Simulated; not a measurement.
# Nd, PBE: a self-consistent calculation at fixed positions

Program: an electronic-structure code (development build), plane waves with its own PAW datasets. The cell is a known structure type with other elements put in, at an estimated volume. It was generated, and needn't be a real material.

## Input

Lengths are in Å, energies in eV and positions fractional. Keys for the starting density, mixing and convergence are left out.

```yaml
crystal:
  lattice:
    - [-1.925161, 1.925161, 1.925161]
    - [1.925161, -1.925161, 1.925161]
    - [1.925161, 1.925161, -1.925161]
  atoms:
    - { symbol: Nd, position: [0.0, 0.0, 0.0] }
kpoints:
  mp_grid: { grid: [7, 7, 7], shift: [0.0, 0.0, 0.0] }
magnetization:
  spin_polarized: false
scf:
  occupations: { method: fermi_dirac }
  lower_state_search: "off"
hamiltonian:
  pseudopotentials: { kind: paw }
  xc: pbe
basis:
  ecutwfc: 420
```

## Result

- Free energy: -7329.4387 eV per cell, -7329.4387 eV per atom (its zero depends on the PAW datasets)
- Energy extrapolated to zero smearing: -7329.2184 eV per cell
- Valence electrons: 14
- k-points at the start of the run: 20
- Spin: not polarised

Electrons near each atom are the smooth valence density's integral over a sphere (radii in Å: Nd 1.40). The spheres may overlap, only waves up to 11 Å⁻¹ are summed, and the values aren't ionic charges.

| Atom | Electrons |
|---|---|
| Nd 1 | 11.70 |

Long-wave Fourier components of the smooth valence density, as its integral over the cell times exp(-iG·r), in electrons:

| h k l | d, Å | Re | Im |
|---|---|---|---|
| 0 0 1 | 2.723 | 5.69 | 0.00 |
| 0 1 0 | 2.723 | 5.69 | 0.00 |
| 0 1 -1 | 2.723 | 5.69 | 0.00 |
| 1 0 0 | 2.723 | 5.69 | 0.00 |
| 1 0 -1 | 2.723 | 5.69 | 0.00 |
| 1 -1 0 | 2.723 | 5.69 | 0.00 |
| 1 -1 -1 | 1.925 | 2.90 | 0.00 |
| 1 1 -1 | 1.925 | 2.90 | 0.00 |
| 1 -1 1 | 1.925 | 2.90 | 0.00 |
| 0 2 -1 | 1.572 | 1.31 | 0.00 |
| 1 0 -2 | 1.572 | 1.31 | 0.00 |
| 1 1 -2 | 1.572 | 1.31 | 0.00 |
| 1 -2 0 | 1.572 | 1.31 | 0.00 |
| 1 -2 1 | 1.572 | 1.31 | 0.00 |

This state isn't known to be the ground state.
